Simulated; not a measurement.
# Au4Cl12, r2SCAN: a self-consistent calculation at fixed positions

Program: an electronic-structure code (development build), plane waves with its own PAW datasets. The cell is a slab in vacuum. It was generated, and needn't be a real material.

## Input

Lengths are in Å, energies in eV and positions fractional. Keys for the starting density, mixing and convergence are left out.

```yaml
crystal:
  lattice:
    - [11.675784, 0.0, 0.0]
    - [-0.1684, -6.722137, 0.0]
    - [0.0, 0.0, 22.20884297]
  atoms:
    - { symbol: Au, position: [0.108526, 0.721771, 0.52320362] }
    - { symbol: Au, position: [0.606932, 0.642818, 0.5304902] }
    - { symbol: Au, position: [0.914384, 0.858791, 0.40319885] }
    - { symbol: Au, position: [0.407971, 0.996459, 0.38273043] }
    - { symbol: Cl, position: [0.169703, 0.92372, 0.59178464] }
    - { symbol: Cl, position: [0.655023, 0.48503, 0.46616427] }
    - { symbol: Cl, position: [0.868167, 0.241516, 0.61154199] }
    - { symbol: Cl, position: [0.319545, 0.136368, 0.45974875] }
    - { symbol: Cl, position: [0.176392, 0.458188, 0.5854811] }
    - { symbol: Cl, position: [0.67662, 0.938425, 0.48584519] }
    - { symbol: Cl, position: [0.859996, 0.732158, 0.61726957] }
    - { symbol: Cl, position: [0.353934, 0.692479, 0.43652616] }
    - { symbol: Cl, position: [0.008739, 0.056078, 0.47607051] }
    - { symbol: Cl, position: [0.516797, 0.368444, 0.5789601] }
    - { symbol: Cl, position: [0.019764, 0.58613, 0.45590133] }
    - { symbol: Cl, position: [0.528767, 0.812618, 0.61369709] }
kpoints:
  mp_grid: { grid: [2, 3, 1], shift: [0.5, 0.0, 0.0] }
magnetization:
  spin_polarized: false
scf:
  occupations: { method: fermi_dirac }
  lower_state_search: "off"
hamiltonian:
  pseudopotentials: { kind: paw }
  xc: r2scan
efield:
  axis: 3
  dipole_correction: true
basis:
  ecutwfc: 500
```

## Result

- Free energy: -65649.6681 eV per cell, -4103.1043 eV per atom (its zero depends on the PAW datasets)
- Energy extrapolated to zero smearing: -65649.3140 eV per cell
- Valence electrons: 160
- k-points at the start of the run: 3
- Spin: not polarised

Electrons near each atom are the smooth valence density's integral over a sphere (radii in Å: Au 1.40, Cl 1.28). The spheres may overlap, only waves up to 11 Å⁻¹ are summed, and the values aren't ionic charges.

| Atom | Electrons |
|---|---|
| Au 1 | 18.21 |
| Au 2 | 18.46 |
| Au 3 | 17.65 |
| Au 4 | 17.72 |
| Cl 5 | 6.27 |
| Cl 6 | 6.93 |
| Cl 7 | 5.86 |
| Cl 8 | 6.17 |
| Cl 9 | 6.05 |
| Cl 10 | 6.15 |
| Cl 11 | 5.89 |
| Cl 12 | 6.08 |
| Cl 13 | 6.12 |
| Cl 14 | 6.09 |
| Cl 15 | 6.56 |
| Cl 16 | 6.09 |

Long-wave Fourier components of the smooth valence density, as its integral over the cell times exp(-iG·r), in electrons:

| h k l | d, Å | Re | Im |
|---|---|---|---|
| 0 0 1 | 22.209 | -140 | -1.97 |
| 1 0 0 | 11.672 | 1.73 | -1.67 |
| 0 0 2 | 11.104 | 89.9 | 3.16 |
| 1 0 1 | 10.332 | -8.01 | 4.16 |
| 1 0 -1 | 10.332 | 3.24 | -1.34 |
| 1 0 2 | 8.045 | 10.7 | -2.84 |
| 1 0 -2 | 8.045 | -3.40 | 1.66 |
| 0 0 3 | 7.403 | -32.3 | -2.77 |
| 0 1 0 | 6.722 | 13.3 | 49.6 |
| 0 1 1 | 6.434 | -5.51 | -63.9 |
| 0 1 -1 | 6.434 | -9.60 | -25.4 |
| 1 0 3 | 6.252 | -7.42 | -3.00 |
| 1 0 -3 | 6.252 | -0.79 | 1.34 |
| 1 -1 0 | 5.889 | 8.18 | -20.6 |

This state isn't known to be the ground state.
